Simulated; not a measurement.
# Pr2Fe2Si4, PBE: a self-consistent calculation at fixed positions

Program: an electronic-structure code (development build), plane waves with its own PAW datasets. The cell matches entry 1008440 of the Crystallography Open Database, at 0.963 times its volume per atom.

## Input

Lengths are in Å, energies in eV and positions fractional. Keys for the starting density, mixing and convergence are left out.

```yaml
crystal:
  lattice:
    - [2.02603527, 8.41424348, 0.0]
    - [2.02603527, -8.41424348, 0.0]
    - [0.0, 0.0, -3.96615045]
  atoms:
    - { symbol: Pr, position: [0.1044, 0.8956, 0.75], spin: 2.0 }
    - { symbol: Pr, position: [0.8956, 0.1044, 0.25], spin: 2.0 }
    - { symbol: Fe, position: [0.7509, 0.2491, 0.75], spin: 4.0 }
    - { symbol: Fe, position: [0.2491, 0.7509, 0.25], spin: 4.0 }
    - { symbol: Si, position: [0.4646, 0.5354, 0.75] }
    - { symbol: Si, position: [0.5354, 0.4646, 0.25] }
    - { symbol: Si, position: [0.3195, 0.6805, 0.75] }
    - { symbol: Si, position: [0.6805, 0.3195, 0.25] }
kpoints:
  mp_grid: { grid: [5, 5, 5], shift: [0.5, 0.5, 0.5] }
magnetization:
  spin_polarized: true
scf:
  occupations: { method: cold, width: 0.021 }
hamiltonian:
  pseudopotentials: { kind: paw }
  xc: pbe
basis:
  ecutwfc: 420
```

## Result

- Free energy: -25378.4798 eV per cell, -3172.3100 eV per atom (its zero depends on the PAW datasets)
- Energy extrapolated to zero smearing: -25378.4797 eV per cell
- Valence electrons: 74
- k-points at the start of the run: 27
- Spin: collinear
- Total spin moment of the cell: about 2.9 μB

Electrons near each atom are the smooth valence density's integral over a sphere (radii in Å: Pr 1.40, Fe 1.40, Si 1.40). The spheres may overlap, only waves up to 11 Å⁻¹ are summed, and the values aren't ionic charges. The spin moments are the program's own, from other spheres that don't overlap.

| Atom | Electrons | Spin moment, μB |
|---|---|---|
| Pr 1 | 10.52 | 1.95 |
| Pr 2 | 10.52 | 1.95 |
| Fe 3 | 16.05 | -0.71 |
| Fe 4 | 16.05 | -0.71 |
| Si 5 | 3.67 | 0.00 |
| Si 6 | 3.67 | 0.00 |
| Si 7 | 3.84 | 0.02 |
| Si 8 | 3.84 | 0.02 |

Long-wave Fourier components of the smooth valence density, as its integral over the cell times exp(-iG·r), in electrons:

| h k l | d, Å | Re | Im |
|---|---|---|---|
| 1 -1 0 | 8.414 | -22.9 | 0.00 |
| 2 -2 0 | 4.207 | 14.5 | 0.00 |
| 0 1 0 | 3.939 | 7.05 | 0.00 |
| 1 0 0 | 3.939 | 7.05 | 0.00 |
| 1 -1 1 | 3.588 | 9.31 | 0.00 |
| 1 -1 -1 | 3.588 | -9.31 | 0.00 |
| 1 -2 0 | 3.285 | -4.77 | 0.00 |
| 2 -1 0 | 3.285 | -4.77 | 0.00 |
| 2 -2 1 | 2.886 | 6.09 | 0.00 |
| 2 -2 -1 | 2.886 | -6.09 | 0.00 |
| 3 -3 0 | 2.805 | -27.0 | 0.00 |
| 0 1 1 | 2.795 | 13.9 | 0.00 |
| 0 1 -1 | 2.795 | -13.9 | 0.00 |
| 1 0 1 | 2.795 | -13.9 | 0.00 |

This state isn't known to be the ground state. An open f shell has many self-consistent states, and a run often ends in a higher one.
